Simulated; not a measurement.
# K4CdH2, PBE: a self-consistent calculation at fixed positions

Program: an electronic-structure code (development build), plane waves with its own PAW datasets. The cell is a known structure type with other elements put in, then strained and with its atoms displaced. It was generated, and needn't be a real material.

## Input

Lengths are in Å, energies in eV and positions fractional. Keys for the starting density, mixing and convergence are left out.

```yaml
crystal:
  lattice:
    - [5.56319, 0.155559, -0.040389]
    - [-2.646877, 4.689457, -0.101431]
    - [-2.801075, 1.287415, 8.633707]
  atoms:
    - { symbol: K, position: [0.171298, 0.75251, 0.622936] }
    - { symbol: K, position: [0.787135, 0.201496, 0.357637] }
    - { symbol: K, position: [0.392788, 0.597741, 0.162488] }
    - { symbol: K, position: [0.655929, 0.39493, 0.821348] }
    - { symbol: Cd, position: [0.987281, 0.965728, 0.979309] }
    - { symbol: H, position: [0.11528, 0.933394, 0.287185] }
    - { symbol: H, position: [0.917664, 0.082425, 0.730734] }
kpoints:
  mp_grid: { grid: [4, 4, 2], shift: [0.5, 0.0, 0.5] }
magnetization:
  spin_polarized: false
scf:
  occupations: { method: methfessel_paxton, width: 0.0376 }
  lower_state_search: "off"
hamiltonian:
  pseudopotentials: { kind: paw }
  xc: pbe
basis:
  ecutwfc: 420
```

## Result

- Free energy: -14436.1353 eV per cell, -2062.3050 eV per atom (its zero depends on the PAW datasets)
- Energy extrapolated to zero smearing: -14436.1354 eV per cell
- Valence electrons: 58
- k-points at the start of the run: 16
- Spin: not polarised

Electrons near each atom are the smooth valence density's integral over a sphere (radii in Å: K 1.40, Cd 1.40, H 0.66). The spheres may overlap, only waves up to 11 Å⁻¹ are summed, and the values aren't ionic charges.

| Atom | Electrons |
|---|---|
| K 1 | 7.82 |
| K 2 | 7.81 |
| K 3 | 7.84 |
| K 4 | 7.85 |
| Cd 5 | 18.69 |
| H 6 | 0.55 |
| H 7 | 0.57 |

Long-wave Fourier components of the smooth valence density, as its integral over the cell times exp(-iG·r), in electrons:

| h k l | d, Å | Re | Im |
|---|---|---|---|
| 0 0 1 | 8.645 | 15.4 | 2.19 |
| 1 0 0 | 4.800 | 14.2 | 3.20 |
| 0 1 0 | 4.722 | 9.54 | 3.61 |
| 1 0 -1 | 4.657 | 9.37 | -2.56 |
| 1 -1 -1 | 4.599 | 9.78 | -2.08 |
| 1 -1 0 | 4.427 | 7.26 | -2.41 |
| 0 1 1 | 4.394 | 7.08 | 3.37 |
| 0 0 2 | 4.322 | 5.94 | 3.50 |
| 0 1 -1 | 3.932 | 10.9 | 2.35 |
| 1 0 1 | 3.850 | 7.45 | 5.65 |
| 1 -1 -2 | 3.772 | 9.29 | -3.98 |
| 1 0 -2 | 3.638 | 34.5 | -5.46 |
| 1 -1 1 | 3.502 | 34.2 | -0.75 |
| 0 1 2 | 3.421 | 32.0 | 11.1 |

This state isn't known to be the ground state.
